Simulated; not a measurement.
# Ge, a composed functional: a self-consistent calculation at fixed positions

Program: an electronic-structure code (development build), plane waves with its own PAW datasets. The system is an isolated atom, molecule or cluster in a periodic box.

## Input

Lengths are in Å, energies in eV and positions fractional. Keys for the starting density, mixing and convergence are left out.

```yaml
crystal:
  lattice:
    - [10.444895, 0.0, 0.0]
    - [0.0, 8.32133, 0.0]
    - [0.0, 0.0, 10.354769]
  atoms:
    - { symbol: Ge, position: [0.11099, 0.495535, 0.615912] }
kpoints:
  mp_grid: { grid: [1, 1, 1], shift: [0.0, 0.0, 0.0] }
magnetization:
  spin_polarized: false
scf:
  occupations: { method: fermi_dirac }
  lower_state_search: "off"
hamiltonian:
  pseudopotentials: { kind: paw }
  xc: { exchange: slater, correlation: lyp }
basis:
  ecutwfc: 420
```

## Result

- Free energy: -4174.9285 eV per cell, -4174.9285 eV per atom (its zero depends on the PAW datasets)
- Energy extrapolated to zero smearing: -4174.7376 eV per cell
- Valence electrons: 14
- k-points at the start of the run: 1
- Spin: not polarised

Electrons near each atom are the smooth valence density's integral over a sphere (radii in Å: Ge 1.40). The spheres may overlap, only waves up to 11 Å⁻¹ are summed, and the values aren't ionic charges.

| Atom | Electrons |
|---|---|
| Ge 1 | 12.31 |

Long-wave Fourier components of the smooth valence density, as its integral over the cell times exp(-iG·r), in electrons:

| h k l | d, Å | Re | Im |
|---|---|---|---|
| 1 0 0 | 10.445 | 10.3 | -8.60 |
| 0 0 1 | 10.355 | -9.99 | 8.91 |
| 0 1 0 | 8.321 | -13.1 | -0.37 |
| 1 0 1 | 7.354 | -1.86 | 12.7 |
| 1 0 -1 | 7.354 | -12.8 | -0.40 |
| 1 1 0 | 6.508 | -9.88 | 7.81 |
| 1 -1 0 | 6.508 | -9.42 | 8.35 |
| 0 1 1 | 6.486 | 9.62 | -8.11 |
| 0 1 -1 | 6.486 | 9.15 | 8.64 |
| 1 1 1 | 5.510 | 2.09 | -12.0 |
| 1 1 -1 | 5.510 | 12.1 | 0.71 |
| 1 -1 1 | 5.510 | 1.42 | -12.1 |
| 1 -1 -1 | 5.510 | 12.1 | 0.03 |
| 2 0 0 | 5.222 | 2.10 | -11.8 |

This state isn't known to be the ground state.
